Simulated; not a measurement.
# Cs3I4O12, r2SCAN: a self-consistent calculation at fixed positions

Program: an electronic-structure code (development build), plane waves with its own PAW datasets. The cell is a crystal's, with a point defect. It was generated, and needn't be a real material.

## Input

Lengths are in Å, energies in eV and positions fractional. Keys for the starting density, mixing and convergence are left out.

```yaml
crystal:
  lattice:
    - [6.655395, 3.651611, 5.334483]
    - [-6.67047, 3.746082, 5.286129]
    - [0.037139, -3.709115, 2.662416]
  atoms:
    - { symbol: Cs, position: [0.156895, 0.153529, 0.318883] }
    - { symbol: Cs, position: [0.651293, 0.158506, 0.304596] }
    - { symbol: Cs, position: [0.649596, 0.662793, 0.307017] }
    - { symbol: I, position: [0.408284, 0.406776, 0.810755] }
    - { symbol: I, position: [0.410651, 0.903114, 0.795349] }
    - { symbol: I, position: [0.899426, 0.413051, 0.805938] }
    - { symbol: I, position: [0.900382, 0.906424, 0.800082] }
    - { symbol: O, position: [0.409267, 0.196442, 0.813553] }
    - { symbol: O, position: [0.406747, 0.696877, 0.816436] }
    - { symbol: O, position: [0.902135, 0.193654, 0.79663] }
    - { symbol: O, position: [0.89834, 0.697448, 0.802132] }
    - { symbol: O, position: [0.408945, 0.402977, 0.398754] }
    - { symbol: O, position: [0.409793, 0.906469, 0.375243] }
    - { symbol: O, position: [0.906532, 0.403556, 0.385321] }
    - { symbol: O, position: [0.902317, 0.89826, 0.397419] }
    - { symbol: O, position: [0.199622, 0.404302, 0.815799] }
    - { symbol: O, position: [0.204289, 0.907127, 0.812173] }
    - { symbol: O, position: [0.703608, 0.414947, 0.837735] }
    - { symbol: O, position: [0.693419, 0.901342, 0.83499] }
kpoints:
  mp_grid: { grid: [2, 2, 4], shift: [0.0, 0.5, 0.0] }
magnetization:
  spin_polarized: false
scf:
  occupations: { method: gaussian, width: 0.0658 }
  lower_state_search: "off"
hamiltonian:
  pseudopotentials: { kind: paw }
  xc: r2scan
total_charge: -1
basis:
  ecutwfc: 500
```

## Result

- Free energy: -53968.9983 eV per cell, -2840.4736 eV per atom (its zero depends on the PAW datasets)
- Energy extrapolated to zero smearing: -53968.9983 eV per cell
- Valence electrons: 168
- k-points at the start of the run: 8
- Spin: not polarised

Electrons near each atom are the smooth valence density's integral over a sphere (radii in Å: Cs 1.40, I 1.40, O 0.95). The spheres may overlap, only waves up to 11 Å⁻¹ are summed, and the values aren't ionic charges.

| Atom | Electrons |
|---|---|
| Cs 1 | 6.72 |
| Cs 2 | 6.72 |
| Cs 3 | 6.73 |
| I 4 | 15.40 |
| I 5 | 15.43 |
| I 6 | 15.42 |
| I 7 | 15.50 |
| O 8 | 5.63 |
| O 9 | 5.63 |
| O 10 | 5.58 |
| O 11 | 5.62 |
| O 12 | 5.68 |
| O 13 | 5.65 |
| O 14 | 5.64 |
| O 15 | 5.71 |
| O 16 | 5.61 |
| O 17 | 5.63 |
| O 18 | 5.74 |
| O 19 | 5.66 |

Long-wave Fourier components of the smooth valence density, as its integral over the cell times exp(-iG·r), in electrons:

| h k l | d, Å | Re | Im |
|---|---|---|---|
| 0 1 0 | 9.295 | 3.96 | -4.94 |
| 1 0 0 | 9.272 | -6.62 | 8.27 |
| 1 -1 0 | 6.662 | 7.09 | -0.10 |
| 1 1 0 | 6.471 | -4.13 | -6.77 |
| 0 2 0 | 4.647 | 12.5 | 58.8 |
| 2 0 0 | 4.636 | 11.7 | 59.8 |
| 0 0 1 | 4.565 | 11.5 | 58.7 |
| 1 -2 0 | 4.204 | -0.80 | -2.24 |
| 2 -1 0 | 4.198 | 3.41 | -4.74 |
| 1 0 1 | 4.130 | 1.86 | 2.34 |
| 1 2 0 | 4.107 | 4.65 | 0.22 |
| 2 1 0 | 4.101 | -4.49 | -1.68 |
| 0 1 -1 | 4.099 | 1.91 | 4.01 |
| 0 1 1 | 4.096 | -7.07 | -1.28 |

This state isn't known to be the ground state.
